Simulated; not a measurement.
# YGa2Au2, r2SCAN: a self-consistent calculation at fixed positions

Program: an electronic-structure code (development build), plane waves with its own PAW datasets. The cell is a known structure type with other elements put in, at an estimated volume. It was generated, and needn't be a real material.

## Input

Lengths are in Å, energies in eV and positions fractional. Keys for the starting density, mixing and convergence are left out.

```yaml
crystal:
  lattice:
    - [0.0, 4.34483, 0.0]
    - [4.34483, 0.0, 0.0]
    - [2.172415, 2.172415, -5.124009]
  atoms:
    - { symbol: "Y", position: [0.0, 0.0, 0.0] }
    - { symbol: Ga, position: [0.375, 0.375, 0.25] }
    - { symbol: Ga, position: [0.625, 0.625, 0.75] }
    - { symbol: Au, position: [0.75, 0.25, 0.5] }
    - { symbol: Au, position: [0.25, 0.75, 0.5] }
kpoints:
  mp_grid: { grid: [5, 5, 4], shift: [0.5, 0.5, 0.5] }
magnetization:
  spin_polarized: false
scf:
  occupations: { method: fermi_dirac }
  lower_state_search: "off"
hamiltonian:
  pseudopotentials: { kind: paw }
  xc: r2scan
basis:
  ecutwfc: 500
```

## Result

- Free energy: -37770.4443 eV per cell, -7554.0889 eV per atom (its zero depends on the PAW datasets)
- Energy extrapolated to zero smearing: -37770.4127 eV per cell
- Valence electrons: 75
- k-points at the start of the run: 30
- Spin: not polarised

Electrons near each atom are the smooth valence density's integral over a sphere (radii in Å: Y 1.40, Ga 1.40, Au 1.40). The spheres may overlap, only waves up to 11 Å⁻¹ are summed, and the values aren't ionic charges.

| Atom | Electrons |
|---|---|
| Y 1 | 8.68 |
| Ga 2 | 12.39 |
| Ga 3 | 12.39 |
| Au 4 | 18.10 |
| Au 5 | 18.10 |

Long-wave Fourier components of the smooth valence density, as its integral over the cell times exp(-iG·r), in electrons:

| h k l | d, Å | Re | Im |
|---|---|---|---|
| 0 0 1 | 5.124 | -23.8 | 0.00 |
| 0 1 0 | 4.000 | -7.91 | 0.00 |
| 0 1 1 | 4.000 | -7.91 | 0.00 |
| 1 0 0 | 4.000 | -7.91 | 0.00 |
| 1 0 1 | 4.000 | -7.91 | 0.00 |
| 1 1 1 | 3.072 | -0.29 | 0.00 |
| 1 -1 0 | 3.072 | -0.29 | 0.00 |
| 0 1 2 | 2.685 | 16.5 | 0.00 |
| 0 1 -1 | 2.685 | 16.5 | 0.00 |
| 1 0 2 | 2.685 | 16.5 | 0.00 |
| 1 0 -1 | 2.685 | 16.5 | 0.00 |
| 1 1 0 | 2.635 | 25.0 | 0.00 |
| 1 1 2 | 2.635 | 25.0 | 0.00 |
| 1 -1 1 | 2.635 | 25.0 | 0.00 |

This state isn't known to be the ground state.
